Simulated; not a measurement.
# SrGaHSi, r2SCAN: a self-consistent calculation at fixed positions

Program: an electronic-structure code (development build), plane waves with its own PAW datasets. The cell is strained, with displaced atoms. It was generated, and needn't be a real material.

## Input

Lengths are in Å, energies in eV and positions fractional. Keys for the starting density, mixing and convergence are left out.

```yaml
crystal:
  lattice:
    - [1.997241, 3.451493, -0.082761]
    - [-2.058723, 3.486989, -0.035579]
    - [-0.056357, -0.08161, 4.855418]
  atoms:
    - { symbol: Sr, position: [0.999864, 0.986142, 0.993071] }
    - { symbol: Ga, position: [0.669595, 0.660172, 0.557988] }
    - { symbol: H, position: [0.663569, 0.651303, 0.908496] }
    - { symbol: Si, position: [0.341728, 0.330028, 0.440333] }
kpoints:
  mp_grid: { grid: [5, 5, 4], shift: [0.5, 0.5, 0.5] }
magnetization:
  spin_polarized: false
scf:
  occupations: { method: cold, width: 0.0606 }
  lower_state_search: "off"
hamiltonian:
  pseudopotentials: { kind: paw }
  xc: r2scan
basis:
  ecutwfc: 500
```

## Result

- Free energy: -8002.2562 eV per cell, -2000.5640 eV per atom (its zero depends on the PAW datasets)
- Energy extrapolated to zero smearing: -8002.2562 eV per cell
- Valence electrons: 28
- k-points at the start of the run: 50
- Spin: not polarised

Electrons near each atom are the smooth valence density's integral over a sphere (radii in Å: Sr 1.40, Ga 1.40, H 0.66, Si 1.40). The spheres may overlap, only waves up to 11 Å⁻¹ are summed, and the values aren't ionic charges.

| Atom | Electrons |
|---|---|
| Sr 1 | 8.12 |
| Ga 2 | 12.45 |
| H 3 | 0.72 |
| Si 4 | 3.50 |

Long-wave Fourier components of the smooth valence density, as the integral over the cell of the density times exp(-iG·r), in electrons:

| h k l | d, Å | Re | Im |
|---|---|---|---|
| 0 0 1 | 4.852 | -4.93 | 3.79 |
| 0 1 0 | 3.528 | -1.12 | 7.99 |
| 1 0 0 | 3.473 | -0.65 | 7.89 |
| 1 1 0 | 3.467 | -0.44 | -7.40 |
| 1 0 -1 | 2.875 | 12.0 | -4.67 |
| 1 1 -1 | 2.868 | 5.07 | 7.61 |
| 0 1 1 | 2.858 | 5.51 | -6.89 |
| 0 1 -1 | 2.849 | 12.1 | -3.83 |
| 1 1 1 | 2.777 | 11.5 | 4.99 |
| 1 0 1 | 2.775 | 4.92 | -7.29 |
| 0 0 2 | 2.426 | 9.94 | -4.21 |
| 1 -1 0 | 2.027 | 9.84 | -0.65 |
| 1 0 -2 | 2.025 | -3.87 | 2.57 |
| 1 2 0 | 2.024 | 9.77 | 0.95 |

This state isn't known to be the ground state.
